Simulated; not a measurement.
# Te8Pd2Ag2, PBE: a self-consistent calculation at fixed positions

Program: an electronic-structure code (development build), plane waves with its own PAW datasets. The cell is a known structure type with other elements put in, then strained and with its atoms displaced. It was generated, and needn't be a real material.

## Input

Lengths are in Å, energies in eV and positions fractional. Keys for the starting density, mixing and convergence are left out.

```yaml
crystal:
  lattice:
    - [-3.117814, 0.003455, 8.364145]
    - [-0.110012, 4.427981, -0.038957]
    - [-8.723354, 0.219533, 0.130177]
  atoms:
    - { symbol: Te, position: [0.008543, 0.027419, 0.710292] }
    - { symbol: Te, position: [0.505694, 0.074326, 0.783486] }
    - { symbol: Te, position: [0.986147, 0.007168, 0.301437] }
    - { symbol: Te, position: [0.514427, 0.985709, 0.201704] }
    - { symbol: Pd, position: [0.019199, 0.012092, 0.982511] }
    - { symbol: Pd, position: [0.504226, 0.009438, 0.503181] }
    - { symbol: Ag, position: [0.253762, 0.464869, 0.242961] }
    - { symbol: Ag, position: [0.756722, 0.568893, 0.760685] }
    - { symbol: Te, position: [0.245158, 0.414348, 0.944919] }
    - { symbol: Te, position: [0.249877, 0.418079, 0.569967] }
    - { symbol: Te, position: [0.786078, 0.583767, 0.044561] }
    - { symbol: Te, position: [0.707584, 0.578134, 0.467584] }
kpoints:
  mp_grid: { grid: [2, 4, 3], shift: [0.0, 0.0, 0.0] }
magnetization:
  spin_polarized: false
scf:
  occupations: { method: fermi_dirac }
  lower_state_search: "off"
hamiltonian:
  pseudopotentials: { kind: paw }
  xc: pbe
basis:
  ecutwfc: 420
```

## Result

- Free energy: -84967.0676 eV per cell, -7080.5890 eV per atom (its zero depends on the PAW datasets)
- Energy extrapolated to zero smearing: -84966.9733 eV per cell
- Valence electrons: 202
- k-points at the start of the run: 14
- Spin: not polarised

Electrons near each atom are the smooth valence density's integral over a sphere (radii in Å: Te 1.40, Pd 1.40, Ag 1.40). The spheres may overlap, only waves up to 11 Å⁻¹ are summed, and the values aren't ionic charges.

| Atom | Electrons |
|---|---|
| Te 1 | 14.22 |
| Te 2 | 14.13 |
| Te 3 | 14.01 |
| Te 4 | 14.03 |
| Pd 5 | 17.47 |
| Pd 6 | 17.44 |
| Ag 7 | 18.00 |
| Ag 8 | 18.10 |
| Te 9 | 14.12 |
| Te 10 | 14.08 |
| Te 11 | 14.06 |
| Te 12 | 14.04 |

Long-wave Fourier components of the smooth valence density, as its integral over the cell times exp(-iG·r), in electrons:

| h k l | d, Å | Re | Im |
|---|---|---|---|
| 1 0 0 | 8.316 | 0.12 | -0.14 |
| 0 0 1 | 8.120 | 1.31 | 6.95 |
| 1 0 1 | 7.282 | 10.3 | 0.24 |
| 1 0 -1 | 4.975 | 36.8 | -4.51 |
| 0 1 0 | 4.423 | 4.73 | -6.21 |
| 2 0 1 | 4.407 | -1.23 | 5.21 |
| 1 0 2 | 4.320 | -3.85 | 5.65 |
| 2 0 0 | 4.158 | 0.15 | -5.88 |
| 0 0 2 | 4.060 | -4.90 | -0.32 |
| 0 1 1 | 3.974 | 2.77 | -1.05 |
| 1 -1 0 | 3.936 | 32.4 | 0.46 |
| 1 1 0 | 3.875 | -30.4 | 3.28 |
| 1 1 1 | 3.834 | 22.4 | -2.91 |
| 0 1 -1 | 3.800 | -7.23 | 0.50 |

This state isn't known to be the ground state.
